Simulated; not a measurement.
# Ca2Al2F8O4, r2SCAN: a self-consistent calculation at fixed positions

Program: an electronic-structure code (development build), plane waves with its own PAW datasets. The cell is strained, with displaced atoms. It was generated, and needn't be a real material.

## Input

Lengths are in Å, energies in eV and positions fractional. Keys for the starting density, mixing and convergence are left out.

```yaml
crystal:
  lattice:
    - [4.970119, -0.058541, -0.050162]
    - [-2.427019, 6.467854, -0.024938]
    - [-0.643844, -1.704462, 6.750844]
  atoms:
    - { symbol: Ca, position: [0.358188, 0.389301, 0.218577] }
    - { symbol: Ca, position: [0.637963, 0.586447, 0.769615] }
    - { symbol: Al, position: [0.014964, 0.840485, 0.351298] }
    - { symbol: Al, position: [0.991837, 0.192524, 0.656401] }
    - { symbol: F, position: [0.272078, 0.7054, 0.276555] }
    - { symbol: F, position: [0.775402, 0.326577, 0.694667] }
    - { symbol: F, position: [0.213802, 0.012351, 0.200327] }
    - { symbol: F, position: [0.751217, 0.983653, 0.780684] }
    - { symbol: F, position: [0.748535, 0.683198, 0.09907] }
    - { symbol: F, position: [0.273163, 0.34131, 0.890442] }
    - { symbol: F, position: [0.19864, 0.336466, 0.522844] }
    - { symbol: F, position: [0.787977, 0.593306, 0.422503] }
    - { symbol: O, position: [0.788414, 0.265225, 0.137938] }
    - { symbol: O, position: [0.205949, 0.758245, 0.830227] }
    - { symbol: O, position: [0.193997, 0.004266, 0.587417] }
    - { symbol: O, position: [0.829936, 0.016138, 0.414167] }
kpoints:
  mp_grid: { grid: [4, 3, 3], shift: [0.5, 0.5, 0.0] }
magnetization:
  spin_polarized: false
scf:
  occupations: { method: fermi_dirac }
  lower_state_search: "off"
hamiltonian:
  pseudopotentials: { kind: paw }
  xc: r2scan
basis:
  ecutwfc: 500
```

## Result

- Free energy: -13479.9877 eV per cell, -842.4992 eV per atom (its zero depends on the PAW datasets)
- Energy extrapolated to zero smearing: -13479.6913 eV per cell
- Valence electrons: 106
- k-points at the start of the run: 18
- Spin: not polarised

Electrons near each atom are the smooth valence density's integral over a sphere (radii in Å: Ca 1.40, Al 1.40, F 0.96, O 0.95). The spheres may overlap, only waves up to 11 Å⁻¹ are summed, and the values aren't ionic charges.

| Atom | Electrons |
|---|---|
| Ca 1 | 8.44 |
| Ca 2 | 8.46 |
| Al 3 | 4.33 |
| Al 4 | 5.27 |
| F 5 | 6.72 |
| F 6 | 6.84 |
| F 7 | 6.71 |
| F 8 | 6.66 |
| F 9 | 6.76 |
| F 10 | 6.79 |
| F 11 | 6.85 |
| F 12 | 6.77 |
| O 13 | 5.15 |
| O 14 | 5.14 |
| O 15 | 5.52 |
| O 16 | 5.55 |

Long-wave Fourier components of the smooth valence density, as its integral over the cell times exp(-iG·r), in electrons:

| h k l | d, Å | Re | Im |
|---|---|---|---|
| 0 0 1 | 6.731 | -4.78 | -1.17 |
| 0 1 0 | 6.229 | -7.73 | -2.73 |
| 0 1 -1 | 5.289 | -8.79 | 2.94 |
| 1 -1 0 | 4.641 | 17.8 | -2.01 |
| 1 0 0 | 4.551 | 4.34 | -0.08 |
| 1 0 -1 | 4.148 | 1.86 | 0.39 |
| 0 1 1 | 4.084 | 0.55 | 3.36 |
| 1 -1 -1 | 3.825 | 4.56 | 1.58 |
| 1 -1 1 | 3.817 | -5.01 | -2.07 |
| 1 0 1 | 3.480 | -17.3 | -0.84 |
| 0 0 2 | 3.365 | -19.0 | -1.27 |
| 0 1 -2 | 3.336 | 11.3 | -2.26 |
| 1 -2 0 | 3.226 | -18.4 | 5.47 |
| 1 1 -1 | 3.171 | -1.19 | 4.16 |

This state isn't known to be the ground state.
